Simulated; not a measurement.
# Cd2Sb2Mo, r2SCAN +U: a self-consistent calculation at fixed positions

Program: an electronic-structure code (development build), plane waves with its own PAW datasets. The cell is a known structure type with other elements put in, at an estimated volume. It was generated, and needn't be a real material.

## Input

Lengths are in Å, energies in eV and positions fractional. Keys for the starting density, mixing and convergence are left out.

```yaml
crystal:
  lattice:
    - [2.284044, 3.956079, 0.0]
    - [-2.284044, 3.956079, 0.0]
    - [0.0, 0.0, 7.464782]
  atoms:
    - { symbol: Cd, position: [0.3333, 0.3334, 0.6297] }
    - { symbol: Cd, position: [0.6667, 0.6666, 0.3703] }
    - { symbol: Sb, position: [0.3333, 0.3334, 0.2387] }
    - { symbol: Sb, position: [0.6667, 0.6666, 0.7613] }
    - { symbol: Mo, position: [0.0, 0.0, 0.0] }
kpoints:
  mp_grid: { grid: [5, 5, 3], shift: [0.0, 0.0, 0.0] }
magnetization:
  spin_polarized: false
scf:
  occupations: { method: fermi_dirac }
  lower_state_search: "off"
hamiltonian:
  pseudopotentials: { kind: paw }
  xc: r2scan
  hubbard:
    projectors: all-electron-ortho-atomic
    sites: [{ species: Cd, l: d, u_eff: 2.31 }]
basis:
  ecutwfc: 500
```

## Result

- Free energy: -34498.3444 eV per cell, -6899.6689 eV per atom (its zero depends on the PAW datasets)
- Energy extrapolated to zero smearing: -34498.2119 eV per cell
- Valence electrons: 84
- k-points at the start of the run: 24
- Spin: not polarised

Electrons near each atom are the smooth valence density's integral over a sphere (radii in Å: Cd 1.40, Sb 1.40, Mo 1.40). The spheres may overlap, only waves up to 11 Å⁻¹ are summed, and the values aren't ionic charges.

| Atom | Electrons |
|---|---|
| Cd 1 | 18.76 |
| Cd 2 | 18.76 |
| Sb 3 | 13.17 |
| Sb 4 | 13.17 |
| Mo 5 | 12.14 |

Eigenvalues of the Hubbard occupation matrices (for one spin):

- Cd 1 4d: 1.00 1.00 1.00 1.00 1.00
- Cd 2 4d: 1.00 1.00 1.00 1.00 1.00

Long-wave Fourier components of the smooth valence density, as its integral over the cell times exp(-iG·r), in electrons:

| h k l | d, Å | Re | Im |
|---|---|---|---|
| 0 0 1 | 7.465 | -10.9 | 0.00 |
| 0 1 0 | 3.956 | -16.8 | 0.00 |
| 1 1 0 | 3.956 | -16.7 | 0.00 |
| 1 0 0 | 3.956 | -16.7 | 0.00 |
| 0 0 2 | 3.732 | -13.2 | 0.00 |
| 0 1 1 | 3.495 | 19.5 | 0.00 |
| 0 1 -1 | 3.495 | 16.9 | 0.00 |
| 1 1 1 | 3.495 | 16.9 | 0.00 |
| 1 1 -1 | 3.495 | 19.5 | 0.00 |
| 1 0 1 | 3.495 | 19.5 | 0.00 |
| 1 0 -1 | 3.495 | 16.9 | 0.00 |
| 0 1 2 | 2.715 | -7.98 | 0.00 |
| 0 1 -2 | 2.715 | 39.1 | 0.00 |
| 1 1 2 | 2.715 | 39.1 | 0.00 |

This state isn't known to be the ground state.
